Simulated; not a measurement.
# Cu31, PBE: a self-consistent calculation at fixed positions

Program: an electronic-structure code (development build), plane waves with its own PAW datasets. The cell is a crystal's, with a point defect. It was generated, and needn't be a real material.

## Input

Lengths are in Å, energies in eV and positions fractional. Keys for the starting density, mixing and convergence are left out.

```yaml
crystal:
  lattice:
    - [-7.166598, 3.383739, 3.667802]
    - [1.682115, -1.792404, 3.549266]
    - [7.467095, 7.548399, -0.179926]
  atoms:
    - { symbol: Cu, position: [0.00816, 0.986833, 0.237993] }
    - { symbol: Cu, position: [0.999879, 0.023423, 0.508743] }
    - { symbol: Cu, position: [0.992983, 0.989817, 0.743938] }
    - { symbol: Cu, position: [0.98923, 0.497653, 0.635117] }
    - { symbol: Cu, position: [0.99931, 0.493874, 0.863733] }
    - { symbol: Cu, position: [0.014766, 0.479347, 0.129199] }
    - { symbol: Cu, position: [0.98817, 0.517221, 0.36758] }
    - { symbol: Cu, position: [0.258469, 0.750803, 0.558471] }
    - { symbol: Cu, position: [0.248599, 0.732867, 0.79889] }
    - { symbol: Cu, position: [0.255224, 0.733736, 0.059896] }
    - { symbol: Cu, position: [0.234608, 0.7779, 0.30705] }
    - { symbol: Cu, position: [0.254744, 0.247824, 0.179894] }
    - { symbol: Cu, position: [0.251812, 0.233011, 0.443128] }
    - { symbol: Cu, position: [0.240696, 0.206279, 0.677324] }
    - { symbol: Cu, position: [0.269256, 0.249224, 0.936366] }
    - { symbol: Cu, position: [0.491236, 0.986001, 0.494432] }
    - { symbol: Cu, position: [0.506736, 0.051198, 0.754159] }
    - { symbol: Cu, position: [0.4953, 0.990047, 0.997497] }
    - { symbol: Cu, position: [0.494799, 0.020016, 0.240307] }
    - { symbol: Cu, position: [0.493231, 0.489855, 0.109006] }
    - { symbol: Cu, position: [0.501506, 0.501473, 0.372914] }
    - { symbol: Cu, position: [0.492853, 0.466378, 0.611787] }
    - { symbol: Cu, position: [0.503061, 0.470145, 0.879209] }
    - { symbol: Cu, position: [0.749747, 0.792029, 0.058941] }
    - { symbol: Cu, position: [0.756018, 0.786504, 0.319859] }
    - { symbol: Cu, position: [0.753796, 0.790265, 0.560324] }
    - { symbol: Cu, position: [0.753397, 0.753685, 0.820276] }
    - { symbol: Cu, position: [0.747376, 0.247096, 0.682498] }
    - { symbol: Cu, position: [0.741052, 0.235818, 0.924238] }
    - { symbol: Cu, position: [0.748984, 0.278682, 0.19575] }
    - { symbol: Cu, position: [0.755618, 0.249489, 0.45136] }
kpoints:
  mp_grid: { grid: [3, 4, 2], shift: [0.0, 0.0, 0.0] }
magnetization:
  spin_polarized: false
scf:
  occupations: { method: fermi_dirac }
  lower_state_search: "off"
hamiltonian:
  pseudopotentials: { kind: paw }
  xc: pbe
basis:
  ecutwfc: 420
```

## Result

- Free energy: -205376.3411 eV per cell, -6625.0433 eV per atom (its zero depends on the PAW datasets)
- Energy extrapolated to zero smearing: -205376.1708 eV per cell
- Valence electrons: 589
- k-points at the start of the run: 14
- Spin: not polarised

Electrons near each atom are the smooth valence density's integral over a sphere (radii in Å: Cu 1.40). The spheres may overlap, only waves up to 11 Å⁻¹ are summed, and the values aren't ionic charges.

| Atom | Electrons |
|---|---|
| Cu 1 | 18.83 |
| Cu 2 | 18.90 |
| Cu 3 | 18.86 |
| Cu 4 | 18.92 |
| Cu 5 | 18.71 |
| Cu 6 | 18.63 |
| Cu 7 | 18.77 |
| Cu 8 | 18.84 |
| Cu 9 | 18.84 |
| Cu 10 | 18.77 |
| Cu 11 | 18.90 |
| Cu 12 | 18.81 |
| Cu 13 | 18.85 |
| Cu 14 | 18.93 |
| Cu 15 | 18.83 |
| Cu 16 | 18.91 |
| Cu 17 | 18.92 |
| Cu 18 | 18.93 |
| Cu 19 | 18.80 |
| Cu 20 | 18.93 |
| Cu 21 | 18.74 |
| Cu 22 | 18.80 |
| Cu 23 | 18.95 |
| Cu 24 | 18.69 |
| Cu 25 | 18.82 |
| Cu 26 | 18.94 |
| Cu 27 | 18.72 |
| Cu 28 | 18.95 |
| Cu 29 | 18.81 |
| Cu 30 | 18.77 |
| Cu 31 | 18.89 |

Long-wave Fourier components of the smooth valence density, as its integral over the cell times exp(-iG·r), in electrons:

| h k l | d, Å | Re | Im |
|---|---|---|---|
| 0 0 1 | 10.067 | -19.3 | 4.43 |
| 1 0 0 | 8.207 | -19.2 | -1.35 |
| 1 0 -1 | 7.659 | -18.2 | -3.83 |
| 1 0 1 | 5.558 | -29.1 | -2.59 |
| 1 0 -2 | 5.064 | -22.9 | 5.25 |
| 0 0 2 | 5.033 | -12.8 | -6.85 |
| 2 0 -1 | 4.306 | -6.93 | -3.55 |
| 0 1 0 | 4.263 | 0.65 | -14.4 |
| 2 0 0 | 4.104 | -16.1 | 9.87 |
| 1 -1 0 | 4.046 | -16.3 | -10.8 |
| 0 1 -1 | 4.046 | -31.6 | 0.45 |
| 1 -1 -1 | 3.861 | -15.2 | 6.78 |
| 2 0 -2 | 3.829 | -19.8 | 12.8 |
| 0 1 1 | 3.816 | -13.0 | 0.24 |

This state isn't known to be the ground state.
